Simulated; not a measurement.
# S4Al2Cu2, r2SCAN: a self-consistent calculation at fixed positions

Program: an electronic-structure code (development build), plane waves with its own PAW datasets. The cell matches entry 1542201 of the Crystallography Open Database, at 0.987 times its volume per atom.

## Input

Lengths are in Å, energies in eV and positions fractional. Keys for the starting density, mixing and convergence are left out.

```yaml
crystal:
  lattice:
    - [-2.6448292, 2.6448292, 5.18808739]
    - [2.6448292, -2.6448292, 5.18808739]
    - [2.6448292, 2.6448292, -5.18808739]
  atoms:
    - { symbol: S, position: [0.375, 0.395, 0.52] }
    - { symbol: S, position: [0.605, 0.125, 0.98] }
    - { symbol: S, position: [0.875, 0.855, 0.48] }
    - { symbol: S, position: [0.145, 0.625, 0.02] }
    - { symbol: Al, position: [0.5, 0.5, 0.0] }
    - { symbol: Al, position: [0.25, 0.75, 0.5] }
    - { symbol: Cu, position: [0.0, 0.0, 0.0] }
    - { symbol: Cu, position: [0.75, 0.25, 0.5] }
kpoints:
  mp_grid: { grid: [4, 4, 5], shift: [0.0, 0.0, 0.5] }
magnetization:
  spin_polarized: true
scf:
  occupations: { method: gaussian, width: 0.1175 }
hamiltonian:
  pseudopotentials: { kind: paw }
  xc: r2scan
total_charge: -1
basis:
  ecutwfc: 500
```

## Result

- Free energy: -17963.9284 eV per cell, -2245.4911 eV per atom (its zero depends on the PAW datasets)
- Energy extrapolated to zero smearing: -17963.9225 eV per cell
- Valence electrons: 69
- k-points at the start of the run: 27
- Spin: collinear, with every site's spin moment under 0.01 μB

Electrons near each atom are the smooth valence density's integral over a sphere (radii in Å: S 1.32, Al 1.40, Cu 1.40). The spheres may overlap, only waves up to 11 Å⁻¹ are summed, and the values aren't ionic charges.

| Atom | Electrons |
|---|---|
| S 1 | 5.67 |
| S 2 | 5.67 |
| S 3 | 5.67 |
| S 4 | 5.67 |
| Al 5 | 2.78 |
| Al 6 | 2.78 |
| Cu 7 | 18.76 |
| Cu 8 | 18.76 |

Long-wave Fourier components of the smooth valence density, as its integral over the cell times exp(-iG·r), in electrons:

| h k l | d, Å | Re | Im |
|---|---|---|---|
| 0 1 0 | 4.713 | 14.7 | -14.7 |
| 0 1 -1 | 4.713 | 14.7 | 14.7 |
| 1 0 0 | 4.713 | 14.7 | 14.7 |
| 1 0 -1 | 4.713 | 14.7 | -14.7 |
| 0 2 -1 | 3.034 | 30.3 | -10.7 |
| 1 1 0 | 3.034 | 30.3 | 10.7 |
| 1 1 -2 | 3.034 | 30.3 | 10.7 |
| 2 0 -1 | 3.034 | 30.3 | -10.7 |
| 1 2 -2 | 2.895 | 14.5 | -14.5 |
| 1 2 -1 | 2.895 | 14.5 | 14.5 |
| 2 1 -2 | 2.895 | 14.5 | 14.5 |
| 2 1 -1 | 2.895 | 14.5 | -14.5 |
| 1 -1 1 | 2.645 | 19.8 | 0.00 |
| 1 -1 -1 | 2.645 | 19.8 | 0.00 |

This state isn't known to be the ground state.
